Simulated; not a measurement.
# O10Re2Na2Ge2, RPBE: a self-consistent calculation at fixed positions

Program: an electronic-structure code (development build), plane waves with its own PAW datasets. The cell is a known structure type with other elements put in, at an estimated volume. It was generated, and needn't be a real material.

## Input

Lengths are in Å, energies in eV and positions fractional. Keys for the starting density, mixing and convergence are left out.

```yaml
crystal:
  lattice:
    - [3.17833703, 4.20542436, 0.0]
    - [3.17833703, -4.20542436, 0.0]
    - [2.8483055, 0.0, -6.20692501]
  atoms:
    - { symbol: O, position: [0.0771, 0.9229, 0.25] }
    - { symbol: O, position: [0.9229, 0.0771, 0.75] }
    - { symbol: O, position: [0.6288, 0.7574, 0.578] }
    - { symbol: O, position: [0.2426, 0.3712, 0.922] }
    - { symbol: O, position: [0.3712, 0.2426, 0.422] }
    - { symbol: O, position: [0.7574, 0.6288, 0.078] }
    - { symbol: Re, position: [0.0, 0.0, 0.0] }
    - { symbol: Re, position: [0.0, 0.0, 0.5] }
    - { symbol: Na, position: [0.3322, 0.6678, 0.25] }
    - { symbol: Na, position: [0.6678, 0.3322, 0.75] }
    - { symbol: Ge, position: [0.3137, 0.6863, 0.75] }
    - { symbol: Ge, position: [0.6863, 0.3137, 0.25] }
    - { symbol: O, position: [0.3108, 0.9072, 0.8845] }
    - { symbol: O, position: [0.0928, 0.6892, 0.6155] }
    - { symbol: O, position: [0.6892, 0.0928, 0.1155] }
    - { symbol: O, position: [0.9072, 0.3108, 0.3845] }
kpoints:
  mp_grid: { grid: [4, 4, 3], shift: [0.0, 0.0, 0.0] }
magnetization:
  spin_polarized: false
scf:
  occupations: { method: fermi_dirac }
  lower_state_search: "off"
hamiltonian:
  pseudopotentials: { kind: paw }
  xc: rpbe
total_charge: 2
basis:
  ecutwfc: 420
```

## Result

- Free energy: -39052.3902 eV per cell, -2440.7744 eV per atom (its zero depends on the PAW datasets)
- Energy extrapolated to zero smearing: -39052.2929 eV per cell
- Valence electrons: 134
- k-points at the start of the run: 17
- Spin: not polarised

Electrons near each atom are the smooth valence density's integral over a sphere (radii in Å: O 0.95, Re 1.40, Na 1.40, Ge 1.40). The spheres may overlap, only waves up to 11 Å⁻¹ are summed, and the values aren't ionic charges.

| Atom | Electrons |
|---|---|
| O 1 | 5.92 |
| O 2 | 5.92 |
| O 3 | 5.93 |
| O 4 | 5.93 |
| O 5 | 5.93 |
| O 6 | 5.93 |
| Re 7 | 15.16 |
| Re 8 | 15.16 |
| Na 9 | 8.50 |
| Na 10 | 8.50 |
| Ge 11 | 16.30 |
| Ge 12 | 16.30 |
| O 13 | 5.94 |
| O 14 | 5.94 |
| O 15 | 5.94 |
| O 16 | 5.94 |

Long-wave Fourier components of the smooth valence density, as its integral over the cell times exp(-iG·r), in electrons:

| h k l | d, Å | Re | Im |
|---|---|---|---|
| 1 0 0 | 4.762 | 13.3 | 0.00 |
| 0 1 0 | 4.762 | 13.3 | 0.00 |
| 0 1 1 | 4.623 | -11.8 | 0.00 |
| 1 0 1 | 4.623 | 11.8 | 0.00 |
| 1 -1 0 | 4.205 | 0.95 | 0.00 |
| 1 -1 -1 | 3.482 | 9.66 | 0.00 |
| 1 -1 1 | 3.482 | -9.66 | 0.00 |
| 1 0 -1 | 3.274 | -14.8 | 0.00 |
| 0 1 -1 | 3.274 | 14.8 | 0.00 |
| 0 1 2 | 3.140 | 36.6 | 0.00 |
| 1 0 2 | 3.140 | 36.6 | 0.00 |
| 0 0 2 | 3.103 | -13.2 | 0.00 |
| 1 1 0 | 2.889 | 46.0 | 0.00 |
| 1 1 2 | 2.767 | -24.4 | 0.00 |

This state isn't known to be the ground state.
